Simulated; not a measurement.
# NGeSr3, PBE: a self-consistent calculation at fixed positions

Program: an electronic-structure code (development build), plane waves with its own PAW datasets. The cell is disordered. It was generated, and needn't be a real material.

## Input

Lengths are in Å, energies in eV and positions fractional. Keys for the starting density, mixing and convergence are left out.

```yaml
crystal:
  lattice:
    - [5.488468, 0.423801, 0.145563]
    - [-1.291201, 5.667741, 0.499204]
    - [0.100726, 0.110752, 4.159841]
  atoms:
    - { symbol: "N", position: [0.746771, 0.437237, 0.316677] }
    - { symbol: Ge, position: [0.66792, 0.068653, 0.314948] }
    - { symbol: Sr, position: [0.817343, 0.772301, 0.846779] }
    - { symbol: Sr, position: [0.276515, 0.67633, 0.344148] }
    - { symbol: Sr, position: [0.265328, 0.217601, 0.92076] }
kpoints:
  mp_grid: { grid: [4, 3, 4], shift: [0.5, 0.5, 0.0] }
magnetization:
  spin_polarized: false
scf:
  occupations: { method: fermi_dirac }
  lower_state_search: "off"
hamiltonian:
  pseudopotentials: { kind: paw }
  xc: pbe
basis:
  ecutwfc: 420
```

## Result

- Free energy: -15310.2774 eV per cell, -3062.0555 eV per atom (its zero depends on the PAW datasets)
- Energy extrapolated to zero smearing: -15310.2269 eV per cell
- Valence electrons: 49
- k-points at the start of the run: 24
- Spin: not polarised

Electrons near each atom are the smooth valence density's integral over a sphere (radii in Å: N 1.02, Ge 1.40, Sr 1.40). The spheres may overlap, only waves up to 11 Å⁻¹ are summed, and the values aren't ionic charges.

| Atom | Electrons |
|---|---|
| N 1 | 4.51 |
| Ge 2 | 12.97 |
| Sr 3 | 8.18 |
| Sr 4 | 8.15 |
| Sr 5 | 8.10 |

Long-wave Fourier components of the smooth valence density, as its integral over the cell times exp(-iG·r), in electrons:

| h k l | d, Å | Re | Im |
|---|---|---|---|
| 0 1 0 | 5.736 | 6.33 | 0.10 |
| 1 0 0 | 5.437 | -5.13 | 7.36 |
| 1 -1 0 | 4.280 | -3.82 | 2.76 |
| 0 0 1 | 4.129 | -0.52 | -11.2 |
| 1 1 0 | 3.679 | -4.38 | 11.1 |
| 0 1 1 | 3.550 | -2.88 | -4.36 |
| 1 0 1 | 3.403 | 9.27 | 2.84 |
| 1 0 -1 | 3.184 | -2.75 | -10.6 |
| 0 1 -1 | 3.182 | 3.33 | 0.84 |
| 1 -1 -1 | 3.019 | 5.86 | -21.5 |
| 1 1 1 | 2.928 | -3.47 | -11.4 |
| 1 -1 1 | 2.926 | 17.8 | 12.3 |
| 0 2 0 | 2.868 | -2.00 | -8.76 |
| 2 0 0 | 2.718 | -18.3 | -2.59 |

This state isn't known to be the ground state.
